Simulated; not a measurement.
# Co3B2Ce, r2SCAN: a self-consistent calculation at fixed positions

Program: an electronic-structure code (development build), plane waves with its own PAW datasets. The cell is strained, with displaced atoms. It was generated, and needn't be a real material.

## Input

Lengths are in Å, energies in eV and positions fractional. Keys for the starting density, mixing and convergence are left out.

```yaml
crystal:
  lattice:
    - [5.16473717, 0.00716885, 0.00326087]
    - [-2.57616018, 4.47745775, -0.00911407]
    - [0.00195743, -0.00518721, 3.09741841]
  atoms:
    - { symbol: Co, position: [0.54130903, 0.99730097, 0.49465838] }
    - { symbol: Co, position: [0.536941, 0.5302407, 0.48919775] }
    - { symbol: Co, position: [0.01778823, 0.50182696, 0.53706201] }
    - { symbol: B, position: [0.32217659, 0.67785936, 0.9904838] }
    - { symbol: B, position: [0.64978308, 0.33116191, 0.99873214] }
    - { symbol: Ce, position: [0.01791504, 0.03060793, 0.01030325] }
kpoints:
  mp_grid: { grid: [4, 4, 6], shift: [0.5, 0.5, 0.0] }
magnetization:
  spin_polarized: false
scf:
  occupations: { method: gaussian, width: 0.1111 }
  lower_state_search: standard
hamiltonian:
  pseudopotentials: { kind: paw }
  xc: r2scan
basis:
  ecutwfc: 500
```

## Result

- Free energy: -22298.9474 eV per cell, -3716.4912 eV per atom (its zero depends on the PAW datasets)
- Energy extrapolated to zero smearing: -22298.9391 eV per cell
- Valence electrons: 69
- k-points at the start of the run: 48
- Spin: not polarised

Electrons near each atom are the smooth valence density's integral over a sphere (radii in Å: Co 1.39, B 1.15, Ce 1.40). The spheres may overlap, only waves up to 11 Å⁻¹ are summed, and the values aren't ionic charges.

| Atom | Electrons |
|---|---|
| Co 1 | 17.20 |
| Co 2 | 17.14 |
| Co 3 | 17.20 |
| B 4 | 2.92 |
| B 5 | 2.83 |
| Ce 6 | 9.49 |

Long-wave Fourier components of the smooth valence density, as its integral over the cell times exp(-iG·r), in electrons:

| h k l | d, Å | Re | Im |
|---|---|---|---|
| 0 1 0 | 4.481 | -9.03 | 1.81 |
| 1 0 0 | 4.480 | -8.60 | 4.51 |
| 1 -1 0 | 4.470 | -8.78 | 5.25 |
| 0 0 1 | 3.097 | -30.5 | 1.47 |
| 1 1 0 | 2.589 | -7.07 | -1.33 |
| 1 -2 0 | 2.583 | -5.91 | 1.86 |
| 2 -1 0 | 2.582 | -7.30 | 0.10 |
| 0 1 -1 | 2.552 | 13.2 | -0.54 |
| 1 -1 1 | 2.549 | 12.7 | -6.98 |
| 1 0 -1 | 2.549 | 12.7 | -8.37 |
| 1 0 1 | 2.547 | 13.9 | -1.23 |
| 0 1 1 | 2.544 | 13.2 | -5.61 |
| 1 -1 -1 | 2.542 | 13.1 | -0.31 |
| 0 2 0 | 2.240 | 31.9 | -4.54 |

This state isn't known to be the ground state.
